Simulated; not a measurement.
# V4O6, r2SCAN +U: a self-consistent calculation at fixed positions

Program: an electronic-structure code (development build), plane waves with its own PAW datasets. The cell is strained, with displaced atoms. It was generated, and needn't be a real material.

## Input

Lengths are in Å, energies in eV and positions fractional. Keys for the starting density, mixing and convergence are left out.

```yaml
crystal:
  lattice:
    - [5.34121902, 0.0243637, 0.11436824]
    - [3.17271628, 4.49122089, 0.07016982]
    - [3.24606929, 1.67863374, 4.1192757]
  atoms:
    - { symbol: V, position: [0.1013723, 0.09446245, 0.11179641], spin: 2.0 }
    - { symbol: V, position: [0.41359233, 0.39575354, 0.42103794], spin: 2.0 }
    - { symbol: V, position: [0.8796411, 0.91867341, 0.88356292], spin: 2.0 }
    - { symbol: V, position: [0.60168518, 0.58823987, 0.60103464], spin: 2.0 }
    - { symbol: O, position: [0.70977496, 0.80770551, 0.24731375], spin: 0.0 }
    - { symbol: O, position: [0.25331737, 0.69162843, 0.79835093], spin: 0.0 }
    - { symbol: O, position: [0.796696, 0.26474695, 0.68315256], spin: 0.0 }
    - { symbol: O, position: [0.3124026, 0.20876001, 0.73227496], spin: 0.0 }
    - { symbol: O, position: [0.7702472, 0.30746905, 0.1813218], spin: 0.0 }
    - { symbol: O, position: [0.21698747, 0.73278277, 0.29973431], spin: 0.0 }
kpoints:
  mp_grid: { grid: [5, 4, 5], shift: [0.5, 0.0, 0.5] }
magnetization:
  spin_polarized: true
scf:
  occupations: { method: fermi_dirac, width: 0.06 }
hamiltonian:
  pseudopotentials: { kind: paw }
  xc: r2scan
  hubbard: { projectors: atomic, sites: [{ species: V, l: d, u_eff: 5.79 }] }
basis:
  ecutwfc: 500
```

## Result

- Free energy: -15024.3727 eV per cell, -1502.4373 eV per atom (its zero depends on the PAW datasets)
- Energy extrapolated to zero smearing: -15024.3708 eV per cell
- Valence electrons: 88
- k-points at the start of the run: 51
- Spin: collinear
- Total spin moment of the cell: about 0.0 μB

Electrons near each atom are the smooth valence density's integral over a sphere (radii in Å: V 1.40, O 0.95). The spheres may overlap, only waves up to 11 Å⁻¹ are summed, and the values aren't ionic charges. The spin moments are the program's own, from other spheres that don't overlap.

| Atom | Electrons | Spin moment, μB |
|---|---|---|
| V 1 | 17.43 | -0.95 |
| V 2 | 18.79 | -0.59 |
| V 3 | 17.26 | 1.09 |
| V 4 | 18.47 | 0.62 |
| O 5 | 6.55 | -0.16 |
| O 6 | 6.55 | -0.14 |
| O 7 | 6.88 | -0.14 |
| O 8 | 6.99 | 0.11 |
| O 9 | 6.73 | 0.15 |
| O 10 | 6.57 | 0.14 |

Long-wave Fourier components of the smooth valence density, as the integral over the cell of the density times exp(-iG·r), in electrons:

| h k l | d, Å | Re | Im |
|---|---|---|---|
| 1 1 1 | 4.653 | -4.45 | -0.54 |
| 0 1 0 | 4.140 | -0.98 | -1.63 |
| 0 0 1 | 4.048 | -2.20 | 1.31 |
| 1 0 0 | 3.991 | -1.40 | 1.74 |
| 0 1 1 | 3.677 | 22.1 | -0.23 |
| 1 0 1 | 3.661 | 19.8 | -0.88 |
| 1 1 0 | 3.541 | 21.2 | 0.37 |
| 1 2 1 | 2.727 | -31.1 | 1.46 |
| 1 1 2 | 2.725 | -32.1 | -0.17 |
| 2 1 1 | 2.635 | -31.8 | 0.53 |
| 1 -1 0 | 2.481 | 20.1 | 0.91 |
| 0 1 -1 | 2.463 | 20.2 | 1.75 |
| 1 0 -1 | 2.404 | 20.8 | 2.24 |
| 1 2 2 | 2.373 | 0.81 | -1.54 |

This state isn't known to be the ground state.
